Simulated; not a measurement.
# O2Se4Cr4, r2SCAN: a self-consistent calculation at fixed positions

Program: an electronic-structure code (development build), plane waves with its own PAW datasets. The cell is a known structure type with other elements put in, at an estimated volume. It was generated, and needn't be a real material.

## Input

Lengths are in Å, energies in eV and positions fractional. Keys for the starting density, mixing and convergence are left out.

```yaml
crystal:
  lattice:
    - [5.09794718, 3.1557129, 0.0]
    - [5.09794718, -3.1557129, 0.0]
    - [0.0, 0.0, -5.57296209]
  atoms:
    - { symbol: O, position: [0.2127, 0.7873, 0.77] }
    - { symbol: O, position: [0.7873, 0.2127, 0.27] }
    - { symbol: Se, position: [0.3279, 0.0257, 0.7185] }
    - { symbol: Se, position: [0.6721, 0.9743, 0.2185] }
    - { symbol: Se, position: [0.9743, 0.6721, 0.7185] }
    - { symbol: Se, position: [0.0257, 0.3279, 0.2185] }
    - { symbol: Cr, position: [0.3419, 0.0961, 0.3733] }
    - { symbol: Cr, position: [0.6581, 0.9039, 0.8733] }
    - { symbol: Cr, position: [0.9039, 0.6581, 0.3733] }
    - { symbol: Cr, position: [0.0961, 0.3419, 0.8733] }
kpoints:
  mp_grid: { grid: [4, 4, 3], shift: [0.0, 0.0, 0.0] }
magnetization:
  spin_polarized: false
scf:
  occupations: { method: fermi_dirac, width: 0.0127 }
  lower_state_search: "off"
hamiltonian:
  pseudopotentials: { kind: paw }
  xc: r2scan
basis:
  ecutwfc: 500
```

## Result

- Free energy: -36555.1757 eV per cell, -3655.5176 eV per atom (its zero depends on the PAW datasets)
- Energy extrapolated to zero smearing: -36555.1683 eV per cell
- Valence electrons: 132
- k-points at the start of the run: 14
- Spin: not polarised

Electrons near each atom are the smooth valence density's integral over a sphere (radii in Å: O 0.95, Se 1.40, Cr 1.40). The spheres may overlap, only waves up to 11 Å⁻¹ are summed, and the values aren't ionic charges.

| Atom | Electrons |
|---|---|
| O 1 | 5.70 |
| O 2 | 5.70 |
| Se 3 | 16.88 |
| Se 4 | 16.88 |
| Se 5 | 16.88 |
| Se 6 | 16.88 |
| Cr 7 | 15.03 |
| Cr 8 | 15.03 |
| Cr 9 | 15.03 |
| Cr 10 | 15.03 |

Long-wave Fourier components of the smooth valence density, as its integral over the cell times exp(-iG·r), in electrons:

| h k l | d, Å | Re | Im |
|---|---|---|---|
| 0 1 0 | 5.367 | 23.5 | 0.00 |
| 1 0 0 | 5.367 | 23.5 | 0.00 |
| 1 1 0 | 5.098 | -66.8 | 0.00 |
| 0 1 1 | 3.866 | -23.2 | -6.30 |
| 0 1 -1 | 3.866 | 23.2 | -6.30 |
| 1 0 1 | 3.866 | 23.2 | 6.30 |
| 1 0 -1 | 3.866 | -23.2 | 6.30 |
| 1 -1 0 | 3.156 | -21.3 | 0.00 |
| 1 2 0 | 2.992 | -38.0 | 0.00 |
| 2 1 0 | 2.992 | -38.0 | 0.00 |
| 0 0 2 | 2.787 | -46.7 | 21.8 |
| 1 -1 1 | 2.746 | 16.4 | 32.0 |
| 1 -1 -1 | 2.746 | -16.4 | 32.0 |
| 0 2 0 | 2.683 | -0.13 | 0.00 |

This state isn't known to be the ground state.
